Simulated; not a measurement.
# SbMn2Na3O6, PBE +U: a self-consistent calculation at fixed positions

Program: an electronic-structure code (development build), plane waves with its own PAW datasets. The cell is strained, with displaced atoms. It was generated, and needn't be a real material.

## Input

Lengths are in Å, energies in eV and positions fractional. Keys for the starting density, mixing and convergence are left out.

```yaml
crystal:
  lattice:
    - [2.700919, 4.85362, -0.064731]
    - [2.818095, -4.921447, 0.016834]
    - [1.914885, 0.023489, -5.553803]
  atoms:
    - { symbol: Sb, position: [0.963291, 0.99098, 0.999162] }
    - { symbol: Mn, position: [0.684566, 0.341386, 0.995378], spin: 4.5 }
    - { symbol: Mn, position: [0.353772, 0.654608, 0.002986], spin: -4.5 }
    - { symbol: Na, position: [0.477963, 0.519673, 0.510505] }
    - { symbol: Na, position: [0.859469, 0.181624, 0.504401] }
    - { symbol: Na, position: [0.135814, 0.818333, 0.479574] }
    - { symbol: O, position: [0.615272, 0.935268, 0.19377] }
    - { symbol: O, position: [0.068693, 0.34231, 0.815433] }
    - { symbol: O, position: [0.360919, 0.080489, 0.791777] }
    - { symbol: O, position: [0.957978, 0.6323, 0.192194] }
    - { symbol: O, position: [0.768909, 0.733039, 0.814168] }
    - { symbol: O, position: [0.219071, 0.272373, 0.203033] }
kpoints:
  mp_grid: { grid: [4, 4, 3], shift: [0.5, 0.5, 0.5] }
magnetization:
  spin_polarized: true
scf:
  occupations: { method: fermi_dirac, width: 0.0251 }
hamiltonian:
  pseudopotentials: { kind: paw }
  xc: pbe
  hubbard:
    sites: [{ species: Mn, l: d, u_eff: 3.46 }]
    projectors: all-electron-ortho-atomic
basis:
  ecutwfc: 420
```

## Result

- Free energy: -22146.3937 eV per cell, -1845.5328 eV per atom (its zero depends on the PAW datasets)
- Energy extrapolated to zero smearing: -22146.3937 eV per cell
- Valence electrons: 108
- k-points at the start of the run: 24
- Spin: collinear
- Total spin moment of the cell: about 0.0 μB

Electrons near each atom are the smooth valence density's integral over a sphere (radii in Å: Sb 1.40, Mn 1.40, Na 1.40, O 0.95). The spheres may overlap, only waves up to 11 Å⁻¹ are summed, and the values aren't ionic charges. The spin moments are the program's own, from other spheres that don't overlap.

| Atom | Electrons | Spin moment, μB |
|---|---|---|
| Sb 1 | 14.09 | 0.00 |
| Mn 2 | 14.09 | 4.10 |
| Mn 3 | 14.33 | -3.94 |
| Na 4 | 8.41 | 0.00 |
| Na 5 | 8.42 | 0.00 |
| Na 6 | 8.39 | 0.00 |
| O 7 | 5.77 | -0.02 |
| O 8 | 5.83 | 0.01 |
| O 9 | 5.62 | 0.01 |
| O 10 | 5.65 | 0.00 |
| O 11 | 5.78 | -0.01 |
| O 12 | 5.69 | -0.02 |

Long-wave Fourier components of the smooth valence density, as its integral over the cell times exp(-iG·r), in electrons:

| h k l | d, Å | Re | Im |
|---|---|---|---|
| 0 0 1 | 5.536 | 26.1 | -0.26 |
| 1 -1 0 | 4.886 | 5.30 | 6.00 |
| 0 1 0 | 4.646 | -1.87 | 0.32 |
| 1 0 0 | 4.537 | 5.14 | 1.69 |
| 0 1 1 | 4.212 | 2.49 | -0.10 |
| 1 0 1 | 4.176 | -2.37 | 3.72 |
| 1 -1 1 | 3.695 | 2.59 | 5.22 |
| 1 -1 -1 | 3.633 | -2.01 | -1.18 |
| 0 1 -1 | 3.138 | -5.02 | -0.14 |
| 1 0 -1 | 3.085 | -1.65 | 5.53 |
| 1 -2 0 | 2.797 | 1.65 | -3.36 |
| 0 0 2 | 2.768 | 27.1 | 1.13 |
| 1 0 2 | 2.759 | -1.44 | 6.57 |
| 0 1 2 | 2.756 | -4.96 | 2.95 |

This state isn't known to be the ground state.
